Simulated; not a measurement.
# Pd3LuB, PBE: a self-consistent calculation at fixed positions

Program: an electronic-structure code (development build), plane waves with its own PAW datasets. The cell matches entry 1511229 of the Crystallography Open Database, at 1.023 times its volume per atom.

## Input

Lengths are in Å, energies in eV and positions fractional. Keys for the starting density, mixing and convergence are left out.

```yaml
crystal:
  lattice:
    - [4.120661, 0.0, 0.0]
    - [0.0, 4.120661, 0.0]
    - [0.0, 0.0, 4.120661]
  atoms:
    - { symbol: Pd, position: [0.0, 0.5, 0.5] }
    - { symbol: Pd, position: [0.5, 0.0, 0.5] }
    - { symbol: Pd, position: [0.5, 0.5, 0.0] }
    - { symbol: Lu, position: [0.0, 0.0, 0.0] }
    - { symbol: B, position: [0.5, 0.5, 0.5] }
kpoints:
  mp_grid: { grid: [5, 5, 5], shift: [0.0, 0.0, 0.0] }
magnetization:
  spin_polarized: false
scf:
  occupations: { method: fermi_dirac }
  lower_state_search: "off"
hamiltonian:
  pseudopotentials: { kind: paw }
  xc: pbe
basis:
  ecutwfc: 420
```

## Result

- Free energy: -35809.4573 eV per cell, -7161.8915 eV per atom (its zero depends on the PAW datasets)
- Energy extrapolated to zero smearing: -35809.4094 eV per cell
- Valence electrons: 82
- k-points at the start of the run: 10
- Spin: not polarised

Electrons near each atom are the smooth valence density's integral over a sphere (radii in Å: Pd 1.40, Lu 1.40, B 1.15). The spheres may overlap, only waves up to 11 Å⁻¹ are summed, and the values aren't ionic charges.

| Atom | Electrons |
|---|---|
| Pd 1 | 17.71 |
| Pd 2 | 17.71 |
| Pd 3 | 17.71 |
| Lu 4 | 22.95 |
| B 5 | 3.51 |

Long-wave Fourier components of the smooth valence density, as its integral over the cell times exp(-iG·r), in electrons:

| h k l | d, Å | Re | Im |
|---|---|---|---|
| 0 0 1 | 4.121 | 3.86 | 0.00 |
| 0 1 0 | 4.121 | 3.86 | 0.00 |
| 1 0 0 | 4.121 | 3.86 | 0.00 |
| 0 1 1 | 2.914 | 6.77 | 0.00 |
| 0 1 -1 | 2.914 | 6.77 | 0.00 |
| 1 0 1 | 2.914 | 6.77 | 0.00 |
| 1 0 -1 | 2.914 | 6.77 | 0.00 |
| 1 1 0 | 2.914 | 6.77 | 0.00 |
| 1 -1 0 | 2.914 | 6.77 | 0.00 |
| 1 1 1 | 2.379 | 41.6 | 0.00 |
| 1 1 -1 | 2.379 | 41.6 | 0.00 |
| 1 -1 1 | 2.379 | 41.6 | 0.00 |
| 1 -1 -1 | 2.379 | 41.6 | 0.00 |
| 0 0 2 | 2.060 | 36.6 | 0.00 |

This state isn't known to be the ground state.
